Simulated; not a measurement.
# O3SrHf, BLYP: a self-consistent calculation at fixed positions

Program: an electronic-structure code (development build), plane waves with its own PAW datasets. The cell matches entry 1010425 of the Crystallography Open Database, at 1.052 times its volume per atom.

## Input

Lengths are in Å, energies in eV and positions fractional. Keys for the starting density, mixing and convergence are left out.

```yaml
crystal:
  lattice:
    - [4.13865, 0.0, 0.0]
    - [0.0, 4.13865, 0.0]
    - [0.0, 0.0, 4.13865]
  atoms:
    - { symbol: O, position: [0.5, 0.0, 0.0] }
    - { symbol: O, position: [0.0, 0.5, 0.0] }
    - { symbol: O, position: [0.0, 0.0, 0.5] }
    - { symbol: Sr, position: [0.5, 0.5, 0.5] }
    - { symbol: Hf, position: [0.0, 0.0, 0.0] }
kpoints:
  mp_grid: { grid: [4, 4, 4], shift: [0.0, 0.0, 0.0] }
magnetization:
  spin_polarized: false
scf:
  occupations: { method: fermi_dirac }
  lower_state_search: "off"
hamiltonian:
  pseudopotentials: { kind: paw }
  xc: blyp
basis:
  ecutwfc: 420
```

## Result

- Free energy: -21019.4783 eV per cell, -4203.8957 eV per atom (its zero depends on the PAW datasets)
- Energy extrapolated to zero smearing: -21019.4783 eV per cell
- Valence electrons: 54
- k-points at the start of the run: 10
- Spin: not polarised

Electrons near each atom are the smooth valence density's integral over a sphere (radii in Å: O 0.95, Sr 1.40, Hf 1.40). The spheres may overlap, only waves up to 11 Å⁻¹ are summed, and the values aren't ionic charges.

| Atom | Electrons |
|---|---|
| O 1 | 5.77 |
| O 2 | 5.77 |
| O 3 | 5.77 |
| Sr 4 | 7.96 |
| Hf 5 | 24.53 |

Long-wave Fourier components of the smooth valence density, as its integral over the cell times exp(-iG·r), in electrons:

| h k l | d, Å | Re | Im |
|---|---|---|---|
| 0 0 1 | 4.139 | 19.5 | 0.00 |
| 0 1 0 | 4.139 | 19.5 | 0.00 |
| 1 0 0 | 4.139 | 19.5 | 0.00 |
| 0 1 1 | 2.926 | 17.1 | 0.00 |
| 0 1 -1 | 2.926 | 17.1 | 0.00 |
| 1 0 1 | 2.926 | 17.1 | 0.00 |
| 1 0 -1 | 2.926 | 17.1 | 0.00 |
| 1 1 0 | 2.926 | 17.1 | 0.00 |
| 1 -1 0 | 2.926 | 17.1 | 0.00 |
| 1 1 1 | 2.389 | -0.12 | 0.00 |
| 1 1 -1 | 2.389 | -0.12 | 0.00 |
| 1 -1 1 | 2.389 | -0.12 | 0.00 |
| 1 -1 -1 | 2.389 | -0.12 | 0.00 |
| 0 0 2 | 2.069 | 24.9 | 0.00 |

This state isn't known to be the ground state.
